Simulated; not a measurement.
# Cd2F2O2H2, a composed functional: a self-consistent calculation at fixed positions

Program: an electronic-structure code (development build), plane waves with its own PAW datasets. The cell is a known structure type with other elements put in, at an estimated volume, with no exact symmetry. It was generated, and needn't be a real material.

## Input

Lengths are in Å, energies in eV and positions fractional. Keys for the starting density, mixing and convergence are left out.

```yaml
crystal:
  lattice:
    - [1.64278904, 2.8548067, 0.06865031]
    - [-1.61469203, 2.83858577, 0.05901427]
    - [0.02704015, 0.20682327, 9.31487739]
  atoms:
    - { symbol: Cd, position: [0.359811, 0.317227, 0.995771] }
    - { symbol: Cd, position: [0.629543, 0.683128, 0.500752] }
    - { symbol: F, position: [0.336944, 0.340151, 0.337504] }
    - { symbol: F, position: [0.635162, 0.696014, 0.838759] }
    - { symbol: O, position: [0.0273, 0.985093, 0.096134] }
    - { symbol: O, position: [0.0145, 0.033768, 0.603784] }
    - { symbol: H, position: [0.991025, 0.057419, 0.995524] }
    - { symbol: H, position: [0.012907, 0.984001, 0.506301] }
kpoints:
  mp_grid: { grid: [6, 6, 2], shift: [0.0, 0.5, 0.5] }
magnetization:
  spin_polarized: false
scf:
  occupations: { method: methfessel_paxton, width: 0.1531 }
  lower_state_search: "off"
hamiltonian:
  pseudopotentials: { kind: paw }
  xc: { exchange: rpw86, correlation: pbe }
basis:
  ecutwfc: 420
```

## Result

- Free energy: -19407.0172 eV per cell, -2425.8772 eV per atom (its zero depends on the PAW datasets)
- Energy extrapolated to zero smearing: -19407.0172 eV per cell
- Valence electrons: 68
- k-points at the start of the run: 36
- Spin: not polarised

Electrons near each atom are the smooth valence density's integral over a sphere (radii in Å: Cd 1.40, F 0.96, O 0.95, H 0.66). The spheres may overlap, only waves up to 11 Å⁻¹ are summed, and the values aren't ionic charges.

| Atom | Electrons |
|---|---|
| Cd 1 | 19.08 |
| Cd 2 | 19.11 |
| F 3 | 6.63 |
| F 4 | 6.65 |
| O 5 | 5.90 |
| O 6 | 5.94 |
| H 7 | 1.21 |
| H 8 | 1.28 |

Long-wave Fourier components of the smooth valence density, as its integral over the cell times exp(-iG·r), in electrons:

| h k l | d, Å | Re | Im |
|---|---|---|---|
| 0 0 1 | 9.308 | 0.21 | 0.85 |
| 0 0 2 | 4.654 | 31.9 | 1.87 |
| 0 0 3 | 3.103 | 0.62 | 1.34 |
| 1 1 0 | 2.845 | -6.22 | -1.99 |
| 1 0 0 | 2.839 | -13.8 | -2.26 |
| 0 1 0 | 2.815 | -5.65 | -0.10 |
| 1 1 1 | 2.755 | 7.53 | 18.5 |
| 1 0 1 | 2.736 | -6.75 | -15.4 |
| 0 1 1 | 2.707 | -6.21 | -16.3 |
| 1 0 -1 | 2.695 | 7.28 | -13.9 |
| 1 1 -1 | 2.687 | -8.67 | 18.7 |
| 0 1 -1 | 2.682 | 7.48 | -17.9 |
| 1 1 2 | 2.477 | -6.45 | -12.5 |
| 1 0 2 | 2.453 | -9.44 | -13.3 |

This state isn't known to be the ground state.
